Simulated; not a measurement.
# Mg2Zn2O8, PBE: a self-consistent calculation at fixed positions

Program: an electronic-structure code (development build), plane waves with its own PAW datasets. The cell is a known structure type with other elements put in, then strained and with its atoms displaced. It was generated, and needn't be a real material.

## Input

Lengths are in Å, energies in eV and positions fractional. Keys for the starting density, mixing and convergence are left out.

```yaml
crystal:
  lattice:
    - [4.636303, 0.041055, -0.073578]
    - [0.050061, 5.699763, -0.095078]
    - [-0.129589, -0.082383, 4.959611]
  atoms:
    - { symbol: Mg, position: [0.97497, 0.163297, 0.22876] }
    - { symbol: Mg, position: [0.000234, 0.817634, 0.781424] }
    - { symbol: Zn, position: [0.473216, 0.685232, 0.281411] }
    - { symbol: Zn, position: [0.495234, 0.335349, 0.745599] }
    - { symbol: O, position: [0.189052, 0.106288, 0.954669] }
    - { symbol: O, position: [0.782719, 0.11389, 0.572024] }
    - { symbol: O, position: [0.797157, 0.89436, 0.044525] }
    - { symbol: O, position: [0.208425, 0.904518, 0.43196] }
    - { symbol: O, position: [0.266709, 0.38068, 0.379871] }
    - { symbol: O, position: [0.756241, 0.363886, 0.11758] }
    - { symbol: O, position: [0.752982, 0.598979, 0.613779] }
    - { symbol: O, position: [0.261284, 0.629674, 0.882626] }
kpoints:
  mp_grid: { grid: [4, 3, 4], shift: [0.0, 0.0, 0.0] }
magnetization:
  spin_polarized: false
scf:
  occupations: { method: fermi_dirac }
  lower_state_search: "off"
hamiltonian:
  pseudopotentials: { kind: paw }
  xc: pbe
basis:
  ecutwfc: 420
```

## Result

- Free energy: -15007.1392 eV per cell, -1250.5949 eV per atom (its zero depends on the PAW datasets)
- Energy extrapolated to zero smearing: -15006.8541 eV per cell
- Valence electrons: 92
- k-points at the start of the run: 26
- Spin: not polarised

Electrons near each atom are the smooth valence density's integral over a sphere (radii in Å: Mg 1.40, Zn 1.40, O 0.95). The spheres may overlap, only waves up to 11 Å⁻¹ are summed, and the values aren't ionic charges.

| Atom | Electrons |
|---|---|
| Mg 1 | 11.83 |
| Mg 2 | 11.63 |
| Zn 3 | 11.41 |
| Zn 4 | 11.40 |
| O 5 | 5.48 |
| O 6 | 5.42 |
| O 7 | 5.53 |
| O 8 | 5.47 |
| O 9 | 5.43 |
| O 10 | 5.51 |
| O 11 | 5.47 |
| O 12 | 5.54 |

Long-wave Fourier components of the smooth valence density, as its integral over the cell times exp(-iG·r), in electrons:

| h k l | d, Å | Re | Im |
|---|---|---|---|
| 0 1 0 | 5.697 | 0.10 | -0.10 |
| 0 0 1 | 4.955 | 1.18 | 0.08 |
| 1 0 0 | 4.632 | 2.24 | -0.39 |
| 0 1 -1 | 3.801 | 5.49 | 1.94 |
| 0 1 1 | 3.679 | 0.88 | -2.67 |
| 1 1 0 | 3.623 | 23.4 | 0.81 |
| 1 -1 0 | 3.565 | 16.5 | 1.03 |
| 1 0 -1 | 3.456 | 7.13 | 0.69 |
| 1 0 1 | 3.316 | 4.28 | 0.25 |
| 1 1 -1 | 3.002 | 25.2 | 3.47 |
| 1 -1 -1 | 2.910 | -24.0 | -2.22 |
| 1 -1 1 | 2.878 | 27.3 | 1.99 |
| 1 1 1 | 2.853 | -24.4 | 0.15 |
| 0 2 0 | 2.848 | -12.3 | 0.19 |

This state isn't known to be the ground state.
